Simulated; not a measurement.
# Mn2Lu2Se6, a composed functional: a self-consistent calculation at fixed positions

Program: an electronic-structure code (development build), plane waves with its own PAW datasets. The cell is a known structure type with other elements put in, at an estimated volume. It was generated, and needn't be a real material.

## Input

Lengths are in Å, energies in eV and positions fractional. Keys for the starting density, mixing and convergence are left out.

```yaml
crystal:
  lattice:
    - [3.810534, 0.0, 0.0]
    - [1.905267, -6.182175, 0.0]
    - [0.0, 0.0, -9.385527]
  atoms:
    - { symbol: Mn, position: [0.74823, 0.50354, 0.75] }
    - { symbol: Mn, position: [0.25177, 0.49646, 0.25] }
    - { symbol: Lu, position: [0.0, 0.0, 0.0] }
    - { symbol: Lu, position: [0.0, 0.0, 0.5] }
    - { symbol: Se, position: [0.35622, 0.28756, 0.93766] }
    - { symbol: Se, position: [0.64378, 0.71244, 0.43766] }
    - { symbol: Se, position: [0.64378, 0.71244, 0.06234] }
    - { symbol: Se, position: [0.35622, 0.28756, 0.56234] }
    - { symbol: Se, position: [0.08646, 0.82708, 0.75] }
    - { symbol: Se, position: [0.91354, 0.17292, 0.25] }
kpoints:
  mp_grid: { grid: [5, 3, 2], shift: [0.0, 0.5, 0.5] }
magnetization:
  spin_polarized: false
scf:
  occupations: { method: fermi_dirac }
  lower_state_search: "off"
hamiltonian:
  pseudopotentials: { kind: paw }
  xc: { exchange: { pbe: 0.15, slater: 0.85 }, correlation: vwn5 }
basis:
  ecutwfc: 420
```

## Result

- Free energy: -69208.3761 eV per cell, -6920.8376 eV per atom (its zero depends on the PAW datasets)
- Energy extrapolated to zero smearing: -69208.0619 eV per cell
- Valence electrons: 176
- k-points at the start of the run: 8
- Spin: not polarised

Electrons near each atom are the smooth valence density's integral over a sphere (radii in Å: Mn 1.40, Lu 1.40, Se 1.40). The spheres may overlap, only waves up to 11 Å⁻¹ are summed, and the values aren't ionic charges.

| Atom | Electrons |
|---|---|
| Mn 1 | 13.84 |
| Mn 2 | 13.84 |
| Lu 3 | 23.21 |
| Lu 4 | 23.21 |
| Se 5 | 15.02 |
| Se 6 | 15.02 |
| Se 7 | 15.02 |
| Se 8 | 15.02 |
| Se 9 | 15.15 |
| Se 10 | 15.15 |

Long-wave Fourier components of the smooth valence density, as its integral over the cell times exp(-iG·r), in electrons:

| h k l | d, Å | Re | Im |
|---|---|---|---|
| 0 1 0 | 6.182 | 17.8 | 0.00 |
| 0 1 1 | 5.163 | -4.57 | 0.00 |
| 0 1 -1 | 5.163 | 4.57 | 0.00 |
| 0 0 2 | 4.693 | 27.8 | 0.00 |
| 0 1 2 | 3.738 | 41.9 | 0.00 |
| 0 1 -2 | 3.738 | 41.9 | 0.00 |
| 1 0 0 | 3.642 | 28.4 | 0.00 |
| 1 1 0 | 3.642 | 28.4 | 0.00 |
| 1 0 1 | 3.395 | 4.09 | 0.00 |
| 1 0 -1 | 3.395 | -4.09 | 0.00 |
| 1 1 1 | 3.395 | -4.09 | 0.00 |
| 1 1 -1 | 3.395 | 4.09 | 0.00 |
| 0 2 0 | 3.091 | 3.86 | 0.00 |
| 0 2 1 | 2.936 | -24.2 | 0.00 |

This state isn't known to be the ground state.
